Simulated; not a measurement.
# Mg2Na2O6C2, PBE: a self-consistent calculation at fixed positions

Program: an electronic-structure code (development build), plane waves with its own PAW datasets. The cell is a known structure type with other elements put in, at an estimated volume. It was generated, and needn't be a real material.

## Input

Lengths are in Å, energies in eV and positions fractional. Keys for the starting density, mixing and convergence are left out.

```yaml
crystal:
  lattice:
    - [5.050186, 0.0, 0.0]
    - [2.525093, -4.432868, 0.0]
    - [0.937981, 0.0, -5.489609]
  atoms:
    - { symbol: Mg, position: [0.0, 0.0, 0.0] }
    - { symbol: Mg, position: [0.0, 0.0, 0.5] }
    - { symbol: Na, position: [0.336, 0.328, 0.75] }
    - { symbol: Na, position: [0.664, 0.672, 0.25] }
    - { symbol: O, position: [0.81533, 0.82252, 0.79396] }
    - { symbol: O, position: [0.36215, 0.82252, 0.70604] }
    - { symbol: O, position: [0.18467, 0.17748, 0.20604] }
    - { symbol: O, position: [0.63785, 0.17748, 0.29396] }
    - { symbol: O, position: [0.8206, 0.3588, 0.75] }
    - { symbol: O, position: [0.1794, 0.6412, 0.25] }
    - { symbol: C, position: [0.6698, 0.6604, 0.75] }
    - { symbol: C, position: [0.3302, 0.3396, 0.25] }
kpoints:
  mp_grid: { grid: [4, 4, 4], shift: [0.0, 0.5, 0.0] }
magnetization:
  spin_polarized: false
scf:
  occupations: { method: fermi_dirac }
  lower_state_search: "off"
hamiltonian:
  pseudopotentials: { kind: paw }
  xc: pbe
basis:
  ecutwfc: 420
```

## Result

- Free energy: -10728.8565 eV per cell, -894.0714 eV per atom (its zero depends on the PAW datasets)
- Energy extrapolated to zero smearing: -10728.7602 eV per cell
- Valence electrons: 82
- k-points at the start of the run: 22
- Spin: not polarised

Electrons near each atom are the smooth valence density's integral over a sphere (radii in Å: Mg 1.40, Na 1.40, O 0.95, C 1.06). The spheres may overlap, only waves up to 11 Å⁻¹ are summed, and the values aren't ionic charges.

| Atom | Electrons |
|---|---|
| Mg 1 | 9.57 |
| Mg 2 | 9.57 |
| Na 3 | 8.34 |
| Na 4 | 8.34 |
| O 5 | 5.87 |
| O 6 | 5.87 |
| O 7 | 5.87 |
| O 8 | 5.87 |
| O 9 | 5.94 |
| O 10 | 5.94 |
| C 11 | 5.10 |
| C 12 | 5.10 |

Long-wave Fourier components of the smooth valence density, as its integral over the cell times exp(-iG·r), in electrons:

| h k l | d, Å | Re | Im |
|---|---|---|---|
| 0 1 0 | 4.433 | 8.84 | 0.00 |
| 1 0 0 | 4.341 | 7.64 | 0.00 |
| 1 1 0 | 4.341 | 7.64 | 0.00 |
| 1 0 1 | 3.678 | 0.25 | 0.00 |
| 1 1 1 | 3.678 | -0.25 | 0.00 |
| 0 1 1 | 3.449 | -0.87 | 0.00 |
| 0 1 -1 | 3.449 | 0.87 | 0.00 |
| 1 0 -1 | 3.185 | 4.55 | 0.00 |
| 1 1 -1 | 3.185 | -4.55 | 0.00 |
| 0 0 2 | 2.745 | -25.6 | 0.00 |
| 1 2 0 | 2.541 | 21.2 | 0.00 |
| 1 -1 0 | 2.541 | 21.2 | 0.00 |
| 1 0 2 | 2.491 | 12.3 | 0.00 |
| 1 1 2 | 2.491 | 12.3 | 0.00 |

This state isn't known to be the ground state.
